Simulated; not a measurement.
# SiCl4, r2SCAN: a self-consistent calculation at fixed positions

Program: an electronic-structure code (development build), plane waves with its own PAW datasets. The system is an isolated atom, molecule or cluster in a periodic box.

## Input

Lengths are in Å, energies in eV and positions fractional. Keys for the starting density, mixing and convergence are left out.

```yaml
crystal:
  lattice:
    - [13.543192, 0.0, 0.0]
    - [0.0, 13.160929, 0.0]
    - [0.0, 0.0, 13.449163]
  atoms:
    - { symbol: Si, position: [0.493405608, 0.523013689, 0.528873425] }
    - { symbol: Cl, position: [0.504933258, 0.384688208, 0.623556161] }
    - { symbol: Cl, position: [0.464188158, 0.485091024, 0.376443839] }
    - { symbol: Cl, position: [0.626169778, 0.604329076, 0.550884255] }
    - { symbol: Cl, position: [0.373830222, 0.615311792, 0.586255099] }
kpoints:
  mp_grid: { grid: [1, 1, 1], shift: [0.0, 0.0, 0.0] }
magnetization:
  spin_polarized: false
scf:
  occupations: { method: fermi_dirac, width: 0.0247 }
  lower_state_search: "off"
hamiltonian:
  pseudopotentials: { kind: paw }
  xc: r2scan
basis:
  ecutwfc: 500
```

## Result

- Free energy: -4979.4267 eV per cell, -995.8853 eV per atom (its zero depends on the PAW datasets)
- Energy extrapolated to zero smearing: -4979.4267 eV per cell
- Valence electrons: 32
- k-points at the start of the run: 1
- Spin: not polarised

Electrons near each atom are the smooth valence density's integral over a sphere (radii in Å: Si 1.40, Cl 1.28). The spheres may overlap, only waves up to 11 Å⁻¹ are summed, and the values aren't ionic charges.

| Atom | Electrons |
|---|---|
| Si 1 | 3.62 |
| Cl 2 | 6.17 |
| Cl 3 | 6.20 |
| Cl 4 | 6.23 |
| Cl 5 | 6.20 |

Long-wave Fourier components of the smooth valence density, as its integral over the cell times exp(-iG·r), in electrons:

| h k l | d, Å | Re | Im |
|---|---|---|---|
| 1 0 0 | 13.543 | -26.5 | -1.46 |
| 0 0 1 | 13.449 | -25.5 | 6.30 |
| 0 1 0 | 13.161 | -25.8 | 3.98 |
| 1 0 1 | 9.543 | 20.6 | -3.94 |
| 1 0 -1 | 9.543 | 21.0 | 5.19 |
| 1 1 0 | 9.438 | 21.9 | -0.16 |
| 1 -1 0 | 9.438 | 21.3 | 2.63 |
| 0 1 1 | 9.406 | 19.5 | -8.05 |
| 0 1 -1 | 9.406 | 21.4 | -0.74 |
| 1 1 1 | 7.726 | -16.5 | 4.85 |
| 1 1 -1 | 7.726 | -17.2 | -1.71 |
| 1 -1 1 | 7.726 | -16.4 | -1.07 |
| 1 -1 -1 | 7.726 | -17.4 | -4.21 |
| 2 0 0 | 6.772 | 14.3 | 2.51 |

This state isn't known to be the ground state.
